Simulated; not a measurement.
# O8Sb6, a composed functional: a self-consistent calculation at fixed positions

Program: an electronic-structure code (development build), plane waves with its own PAW datasets. The cell is a known structure type with other elements put in, then strained and with its atoms displaced. It was generated, and needn't be a real material.

## Input

Lengths are in Å, energies in eV and positions fractional. Keys for the starting density, mixing and convergence are left out.

```yaml
crystal:
  lattice:
    - [-3.762258, 3.73801, 3.808586]
    - [3.787937, -3.748859, 3.845113]
    - [3.707983, 3.694583, -3.819434]
  atoms:
    - { symbol: O, position: [0.569641, 0.557238, 0.556935] }
    - { symbol: O, position: [0.454067, 0.501675, 0.987557] }
    - { symbol: O, position: [0.484698, 0.993079, 0.943056] }
    - { symbol: O, position: [0.012244, 0.457015, 0.492369] }
    - { symbol: O, position: [0.962221, 0.500818, 0.001266] }
    - { symbol: O, position: [0.041894, 0.028232, 0.043129] }
    - { symbol: O, position: [0.990233, 0.949145, 0.501809] }
    - { symbol: O, position: [0.498281, 0.993918, 0.437849] }
    - { symbol: Sb, position: [0.217489, 0.10584, 0.844149] }
    - { symbol: Sb, position: [0.86017, 0.261961, 0.113327] }
    - { symbol: Sb, position: [0.7273, 0.361682, 0.611623] }
    - { symbol: Sb, position: [0.604634, 0.738855, 0.398647] }
    - { symbol: Sb, position: [0.127368, 0.872007, 0.245808] }
    - { symbol: Sb, position: [0.362772, 0.616966, 0.713245] }
kpoints:
  mp_grid: { grid: [4, 4, 4], shift: [0.0, 0.0, 0.0] }
magnetization:
  spin_polarized: false
scf:
  occupations: { method: fermi_dirac }
  lower_state_search: "off"
hamiltonian:
  pseudopotentials: { kind: paw }
  xc: { exchange: { rpbe: 0.59, b88: 0.41 }, correlation: lyp }
basis:
  ecutwfc: 420
```

## Result

- Free energy: -43502.1786 eV per cell, -3107.2985 eV per atom (its zero depends on the PAW datasets)
- Energy extrapolated to zero smearing: -43502.0815 eV per cell
- Valence electrons: 138
- k-points at the start of the run: 36
- Spin: not polarised

Electrons near each atom are the smooth valence density's integral over a sphere (radii in Å: O 0.95, Sb 1.40). The spheres may overlap, only waves up to 11 Å⁻¹ are summed, and the values aren't ionic charges.

| Atom | Electrons |
|---|---|
| O 1 | 6.01 |
| O 2 | 5.66 |
| O 3 | 5.76 |
| O 4 | 5.85 |
| O 5 | 5.83 |
| O 6 | 5.78 |
| O 7 | 5.86 |
| O 8 | 5.87 |
| Sb 9 | 13.62 |
| Sb 10 | 13.43 |
| Sb 11 | 13.51 |
| Sb 12 | 13.70 |
| Sb 13 | 13.53 |
| Sb 14 | 13.63 |

Long-wave Fourier components of the smooth valence density, as its integral over the cell times exp(-iG·r), in electrons:

| h k l | d, Å | Re | Im |
|---|---|---|---|
| 0 1 0 | 5.373 | -0.46 | 1.86 |
| 0 1 -1 | 5.339 | 1.43 | -3.91 |
| 1 0 -1 | 5.337 | 5.16 | 1.23 |
| 1 0 0 | 5.324 | -0.26 | -1.11 |
| 1 -1 0 | 5.316 | -1.29 | -1.01 |
| 0 0 1 | 5.239 | -5.22 | 2.89 |
| 1 1 -1 | 3.827 | -0.72 | -0.47 |
| 1 -1 -1 | 3.748 | -0.94 | -7.55 |
| 1 -1 1 | 3.716 | -3.48 | 2.16 |
| 0 2 -1 | 3.116 | -14.9 | -24.7 |
| 2 0 -1 | 3.096 | 11.5 | 31.8 |
| 1 1 0 | 3.094 | 21.1 | -30.6 |
| 1 -2 0 | 3.090 | 17.9 | -33.3 |
| 1 1 -2 | 3.086 | -17.3 | 31.4 |

This state isn't known to be the ground state.
